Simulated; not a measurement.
# TiSeLi2S4, r2SCAN: a self-consistent calculation at fixed positions

Program: an electronic-structure code (development build), plane waves with its own PAW datasets. The cell is a known structure type with other elements put in, at an estimated volume. It was generated, and needn't be a real material.

## Input

Lengths are in Å, energies in eV and positions fractional. Keys for the starting density, mixing and convergence are left out.

```yaml
crystal:
  lattice:
    - [4.38030983, 4.44590581, 0.0]
    - [4.38030983, -4.44590581, 0.0]
    - [4.38701156, 0.0, -4.41312689]
  atoms:
    - { symbol: Ti, position: [0.0054, 0.9946, 0.5] }
    - { symbol: Se, position: [0.25505, 0.74495, 0.0] }
    - { symbol: Li, position: [0.7966, 0.2034, 0.0] }
    - { symbol: Li, position: [0.5373, 0.4627, 0.5] }
    - { symbol: S, position: [0.6156, 0.8502, 0.9741] }
    - { symbol: S, position: [0.1498, 0.3844, 0.0259] }
    - { symbol: S, position: [0.3335, 0.0803, 0.5618] }
    - { symbol: S, position: [0.9197, 0.6665, 0.4382] }
kpoints:
  mp_grid: { grid: [4, 4, 4], shift: [0.5, 0.5, 0.5] }
magnetization:
  spin_polarized: true
scf:
  occupations: { method: fermi_dirac }
hamiltonian:
  pseudopotentials: { kind: paw }
  xc: r2scan
basis:
  ecutwfc: 500
```

## Result

- Free energy: -12020.7578 eV per cell, -1502.5947 eV per atom (its zero depends on the PAW datasets)
- Energy extrapolated to zero smearing: -12020.7016 eV per cell
- Valence electrons: 58
- k-points at the start of the run: 20
- Spin: collinear
- Total spin moment of the cell: about 1.8 μB

Electrons near each atom are the smooth valence density's integral over a sphere (radii in Å: Ti 1.40, Se 1.40, Li 1.40, S 1.32). The spheres may overlap, only waves up to 11 Å⁻¹ are summed, and the values aren't ionic charges. The spin moments are the program's own, from other spheres that don't overlap.

| Atom | Electrons | Spin moment, μB |
|---|---|---|
| Ti 1 | 11.00 | 0.94 |
| Se 2 | 15.34 | 0.15 |
| Li 3 | 2.41 | 0.01 |
| Li 4 | 2.60 | 0.00 |
| S 5 | 5.45 | 0.01 |
| S 6 | 5.45 | 0.01 |
| S 7 | 5.45 | 0.01 |
| S 8 | 5.45 | 0.01 |

Long-wave Fourier components of the smooth valence density, as its integral over the cell times exp(-iG·r), in electrons:

| h k l | d, Å | Re | Im |
|---|---|---|---|
| 0 1 1 | 5.098 | -8.29 | 13.9 |
| 1 0 1 | 5.098 | -8.29 | -13.9 |
| 0 1 0 | 5.093 | 8.68 | 13.5 |
| 1 0 0 | 5.093 | 8.68 | -13.5 |
| 1 -1 0 | 4.446 | -2.90 | 0.38 |
| 0 0 1 | 4.413 | 4.21 | 0.00 |
| 1 1 1 | 4.380 | 4.16 | 0.00 |
| 1 -1 1 | 3.132 | -21.0 | 14.0 |
| 1 -1 -1 | 3.132 | -21.0 | 14.0 |
| 0 2 1 | 3.120 | -22.2 | 7.82 |
| 2 0 1 | 3.120 | -22.2 | -7.82 |
| 1 1 2 | 3.111 | 11.8 | 0.00 |
| 1 1 0 | 3.107 | 11.8 | 0.00 |
| 1 -2 -1 | 2.676 | -5.39 | 7.03 |

This state isn't known to be the ground state.
